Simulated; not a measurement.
# Tm2Cu2P2O2, LDA +U: a self-consistent calculation at fixed positions

Program: an electronic-structure code (development build), plane waves with its own PAW datasets. The cell is a known structure type with other elements put in, at an estimated volume. It was generated, and needn't be a real material.

## Input

Lengths are in Å, energies in eV and positions fractional. Keys for the starting density, mixing and convergence are left out.

```yaml
crystal:
  lattice:
    - [3.768287, 0.0, 0.0]
    - [0.0, 3.768287, 0.0]
    - [0.0, 0.0, 8.196028]
  atoms:
    - { symbol: Tm, position: [0.25, 0.25, 0.66522] }
    - { symbol: Tm, position: [0.75, 0.75, 0.33478] }
    - { symbol: Cu, position: [0.75, 0.25, 0.0] }
    - { symbol: Cu, position: [0.25, 0.75, 0.0] }
    - { symbol: P, position: [0.25, 0.25, 0.1782] }
    - { symbol: P, position: [0.75, 0.75, 0.8218] }
    - { symbol: O, position: [0.75, 0.25, 0.5] }
    - { symbol: O, position: [0.25, 0.75, 0.5] }
kpoints:
  mp_grid: { grid: [5, 5, 3], shift: [0.5, 0.5, 0.5] }
magnetization:
  spin_polarized: true
scf:
  occupations: { method: fermi_dirac }
hamiltonian:
  pseudopotentials: { kind: paw }
  xc: lda
  hubbard:
    projectors: all-electron-ortho-atomic
    sites:
      - { species: Cu, l: d, u_eff: 3.0 }
      - { species: Tm, l: f, u_eff: 5.38 }
    double_counting: amf
basis:
  ecutwfc: 420
```

## Result

- Free energy: -41051.4903 eV per cell, -5131.4363 eV per atom (its zero depends on the PAW datasets)
- Energy extrapolated to zero smearing: -41051.4329 eV per cell
- Valence electrons: 106
- k-points at the start of the run: 38 (the crystal's symmetry wasn't imposed)
- Spin: collinear, with every site's spin moment under 0.01 μB

Electrons near each atom are the smooth valence density's integral over a sphere (radii in Å: Tm 1.40, Cu 1.40, P 1.39, O 0.95). The spheres may overlap, only waves up to 11 Å⁻¹ are summed, and the values aren't ionic charges.

| Atom | Electrons |
|---|---|
| Tm 1 | 20.78 |
| Tm 2 | 20.78 |
| Cu 3 | 18.88 |
| Cu 4 | 18.88 |
| P 5 | 4.61 |
| P 6 | 4.61 |
| O 7 | 5.63 |
| O 8 | 5.63 |

Long-wave Fourier components of the smooth valence density, as its integral over the cell times exp(-iG·r), in electrons:

| h k l | d, Å | Re | Im |
|---|---|---|---|
| 0 0 1 | 8.196 | 6.73 | 0.00 |
| 0 0 2 | 4.098 | 21.9 | 0.00 |
| 0 1 1 | 3.424 | 24.7 | 0.00 |
| 0 1 -1 | 3.424 | -24.7 | 0.00 |
| 1 0 1 | 3.424 | 24.7 | 0.00 |
| 1 0 -1 | 3.424 | -24.7 | 0.00 |
| 0 1 2 | 2.774 | -28.2 | 0.00 |
| 0 1 -2 | 2.774 | 28.2 | 0.00 |
| 1 0 2 | 2.774 | -28.2 | 0.00 |
| 1 0 -2 | 2.774 | 28.2 | 0.00 |
| 0 0 3 | 2.732 | 45.9 | 0.00 |
| 1 1 0 | 2.665 | 4.18 | 0.00 |
| 1 -1 0 | 2.665 | -4.18 | 0.00 |
| 1 1 1 | 2.534 | 31.9 | 0.00 |

This state isn't known to be the ground state. An open f shell has many self-consistent states, and a run often ends in a higher one.
